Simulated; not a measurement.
# Cu2O2S2La2, r2SCAN: a self-consistent calculation at fixed positions

Program: an electronic-structure code (development build), plane waves with its own PAW datasets. The cell is a known structure type with other elements put in, then strained and with its atoms displaced. It was generated, and needn't be a real material.

## Input

Lengths are in Å, energies in eV and positions fractional. Keys for the starting density, mixing and convergence are left out.

```yaml
crystal:
  lattice:
    - [3.80935, 0.03057, -0.018953]
    - [0.03057, 3.73367, -0.045538]
    - [-0.042301, -0.101634, 8.642831]
  atoms:
    - { symbol: Cu, position: [0.715187, 0.282375, 0.50275] }
    - { symbol: Cu, position: [0.199324, 0.750077, 0.50751] }
    - { symbol: O, position: [0.772513, 0.267248, 0.994536] }
    - { symbol: O, position: [0.227217, 0.736123, 0.006274] }
    - { symbol: S, position: [0.190681, 0.224176, 0.681877] }
    - { symbol: S, position: [0.743069, 0.764465, 0.320445] }
    - { symbol: La, position: [0.216835, 0.263451, 0.136853] }
    - { symbol: La, position: [0.748842, 0.733459, 0.833863] }
kpoints:
  mp_grid: { grid: [5, 5, 2], shift: [0.5, 0.0, 0.5] }
magnetization:
  spin_polarized: true
scf:
  occupations: { method: fermi_dirac }
hamiltonian:
  pseudopotentials: { kind: paw }
  xc: r2scan
basis:
  ecutwfc: 500
```

## Result

- Free energy: -28751.8596 eV per cell, -3593.9825 eV per atom (its zero depends on the PAW datasets)
- Energy extrapolated to zero smearing: -28751.8596 eV per cell
- Valence electrons: 84
- k-points at the start of the run: 25
- Spin: collinear, with every site's spin moment under 0.01 μB

Electrons near each atom are the smooth valence density's integral over a sphere (radii in Å: Cu 1.40, O 0.95, S 1.32, La 1.40). The spheres may overlap, only waves up to 11 Å⁻¹ are summed, and the values aren't ionic charges.

| Atom | Electrons |
|---|---|
| Cu 1 | 18.67 |
| Cu 2 | 18.73 |
| O 3 | 5.85 |
| O 4 | 5.84 |
| S 5 | 5.59 |
| S 6 | 5.48 |
| La 7 | 8.63 |
| La 8 | 8.39 |

Long-wave Fourier components of the smooth valence density, as the integral over the cell of the density times exp(-iG·r), in electrons:

| h k l | d, Å | Re | Im |
|---|---|---|---|
| 0 0 1 | 8.641 | -18.4 | 2.15 |
| 0 0 2 | 4.320 | 34.2 | -2.91 |
| 1 0 0 | 3.809 | 5.33 | 0.77 |
| 0 1 0 | 3.732 | -4.35 | 0.34 |
| 1 0 -1 | 3.498 | 2.47 | -1.89 |
| 1 0 1 | 3.473 | -2.17 | -0.71 |
| 0 1 -1 | 3.457 | 3.61 | -1.17 |
| 0 1 1 | 3.397 | -1.00 | -1.09 |
| 0 0 3 | 2.880 | -21.8 | 0.63 |
| 1 0 -2 | 2.871 | 14.0 | 0.97 |
| 0 1 -2 | 2.858 | 5.14 | -0.92 |
| 1 0 2 | 2.844 | -9.80 | -2.71 |
| 0 1 2 | 2.792 | -12.4 | -0.94 |
| 1 1 0 | 2.688 | 24.7 | 2.67 |

This state isn't known to be the ground state.
